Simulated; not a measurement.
# CsEuCl3InLu3N, PBE: a self-consistent calculation at fixed positions

Program: an electronic-structure code (development build), plane waves with its own PAW datasets. The cell is a stack of two films. It was generated, and needn't be a real material.

## Input

Lengths are in Å, energies in eV and positions fractional. Keys for the starting density, mixing and convergence are left out.

```yaml
crystal:
  lattice:
    - [5.230028, -0.017599, -0.047216]
    - [-0.017652, 5.313752, 0.050695]
    - [-0.105646, 0.11309, 11.868815]
  atoms:
    - { symbol: Cs, position: [0.260315, 0.798, 0.15726] }
    - { symbol: Eu, position: [0.796614, 0.2692, 0.468142] }
    - { symbol: Cl, position: [0.828904, 0.784406, 0.456186] }
    - { symbol: Cl, position: [0.807719, 0.301621, 0.126927] }
    - { symbol: Cl, position: [0.331933, 0.332802, 0.427869] }
    - { symbol: In, position: [0.157971, 0.997713, 0.883667] }
    - { symbol: Lu, position: [0.682846, 0.441716, 0.885987] }
    - { symbol: Lu, position: [0.161043, 0.484929, 0.730482] }
    - { symbol: Lu, position: [0.618113, 0.922755, 0.716412] }
    - { symbol: "N", position: [0.686931, 0.484751, 0.714388] }
kpoints:
  mp_grid: { grid: [4, 4, 2], shift: [0.5, 0.5, 0.5] }
magnetization:
  spin_polarized: false
scf:
  occupations: { method: fermi_dirac }
  lower_state_search: "off"
hamiltonian:
  pseudopotentials: { kind: paw }
  xc: pbe
basis:
  ecutwfc: 420
```

## Result

- Free energy: -67858.3957 eV per cell, -6785.8396 eV per atom (its zero depends on the PAW datasets)
- Energy extrapolated to zero smearing: -67857.8827 eV per cell
- Valence electrons: 140
- k-points at the start of the run: 16
- Spin: not polarised

Electrons near each atom are the smooth valence density's integral over a sphere (radii in Å: Cs 1.40, Eu 1.40, Cl 1.28, In 1.40, Lu 1.40, N 1.02). The spheres may overlap, only waves up to 11 Å⁻¹ are summed, and the values aren't ionic charges.

| Atom | Electrons |
|---|---|
| Cs 1 | 6.68 |
| Eu 2 | 14.86 |
| Cl 3 | 6.27 |
| Cl 4 | 6.18 |
| Cl 5 | 6.29 |
| In 6 | 11.45 |
| Lu 7 | 23.02 |
| Lu 8 | 22.78 |
| Lu 9 | 22.79 |
| N 10 | 4.77 |

Long-wave Fourier components of the smooth valence density, as its integral over the cell times exp(-iG·r), in electrons:

| h k l | d, Å | Re | Im |
|---|---|---|---|
| 0 0 1 | 11.866 | -0.63 | 57.1 |
| 0 0 2 | 5.933 | -22.7 | 18.0 |
| 0 1 0 | 5.313 | -19.5 | -12.6 |
| 1 0 0 | 5.229 | -3.71 | 23.5 |
| 0 1 1 | 4.884 | -9.76 | -7.90 |
| 1 0 -1 | 4.817 | 3.70 | 3.15 |
| 0 1 -1 | 4.815 | -0.14 | 15.7 |
| 1 0 1 | 4.754 | -8.85 | -14.7 |
| 0 1 2 | 3.996 | 17.8 | -29.4 |
| 1 0 -2 | 3.958 | 17.6 | 15.0 |
| 0 0 3 | 3.955 | -17.3 | -32.4 |
| 0 1 -2 | 3.921 | -11.6 | -6.96 |
| 1 0 2 | 3.889 | -2.15 | 15.5 |
| 1 -1 0 | 3.739 | -19.0 | 4.41 |

This state isn't known to be the ground state.
